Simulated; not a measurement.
# Co2Pt4Cr2, PBE: a self-consistent calculation at fixed positions

Program: an electronic-structure code (development build), plane waves with its own PAW datasets. The cell is disordered. It was generated, and needn't be a real material.

## Input

Lengths are in Å, energies in eV and positions fractional. Keys for the starting density, mixing and convergence are left out.

```yaml
crystal:
  lattice:
    - [5.098448, -0.586293, 0.562005]
    - [-0.134773, 4.550727, -0.232615]
    - [-0.429779, -0.427683, 4.847157]
  atoms:
    - { symbol: Co, position: [0.913491, 0.507178, 0.722626] }
    - { symbol: Co, position: [0.447057, 0.161232, 0.154173] }
    - { symbol: Pt, position: [0.016643, 0.273629, 0.271733] }
    - { symbol: Pt, position: [0.430462, 0.241082, 0.674892] }
    - { symbol: Pt, position: [0.731239, 0.631023, 0.175602] }
    - { symbol: Pt, position: [0.365957, 0.706225, 0.508553] }
    - { symbol: Cr, position: [0.816063, 0.979099, 0.651233] }
    - { symbol: Cr, position: [0.28812, 0.643081, 0.007694] }
kpoints:
  mp_grid: { grid: [4, 4, 4], shift: [0.5, 0.5, 0.5] }
magnetization:
  spin_polarized: false
scf:
  occupations: { method: fermi_dirac }
  lower_state_search: "off"
hamiltonian:
  pseudopotentials: { kind: paw }
  xc: pbe
basis:
  ecutwfc: 420
```

## Result

- Free energy: -67095.5666 eV per cell, -8386.9458 eV per atom (its zero depends on the PAW datasets)
- Energy extrapolated to zero smearing: -67095.3535 eV per cell
- Valence electrons: 134
- k-points at the start of the run: 32
- Spin: not polarised

Electrons near each atom are the smooth valence density's integral over a sphere (radii in Å: Co 1.39, Pt 1.40, Cr 1.40). The spheres may overlap, only waves up to 11 Å⁻¹ are summed, and the values aren't ionic charges.

| Atom | Electrons |
|---|---|
| Co 1 | 17.15 |
| Co 2 | 17.07 |
| Pt 3 | 17.26 |
| Pt 4 | 17.42 |
| Pt 5 | 17.34 |
| Pt 6 | 17.54 |
| Cr 7 | 13.52 |
| Cr 8 | 13.90 |

Long-wave Fourier components of the smooth valence density, as its integral over the cell times exp(-iG·r), in electrons:

| h k l | d, Å | Re | Im |
|---|---|---|---|
| 1 0 0 | 5.106 | -9.74 | -1.96 |
| 0 0 1 | 4.840 | -5.79 | -2.33 |
| 0 1 0 | 4.469 | -17.4 | -5.45 |
| 1 -1 0 | 3.635 | -7.91 | 0.27 |
| 1 0 1 | 3.532 | -7.06 | 2.20 |
| 0 1 -1 | 3.524 | -2.01 | 1.07 |
| 1 0 -1 | 3.493 | 0.74 | -6.26 |
| 1 1 0 | 3.144 | -15.3 | 0.68 |
| 0 1 1 | 3.086 | -10.3 | -1.44 |
| 1 -1 1 | 3.082 | 4.02 | -20.2 |
| 1 -1 -1 | 2.757 | -4.01 | -3.63 |
| 1 1 -1 | 2.747 | 12.3 | -1.09 |
| 2 0 0 | 2.553 | 6.26 | 39.1 |
| 1 1 1 | 2.538 | -22.4 | 5.28 |

This state isn't known to be the ground state.
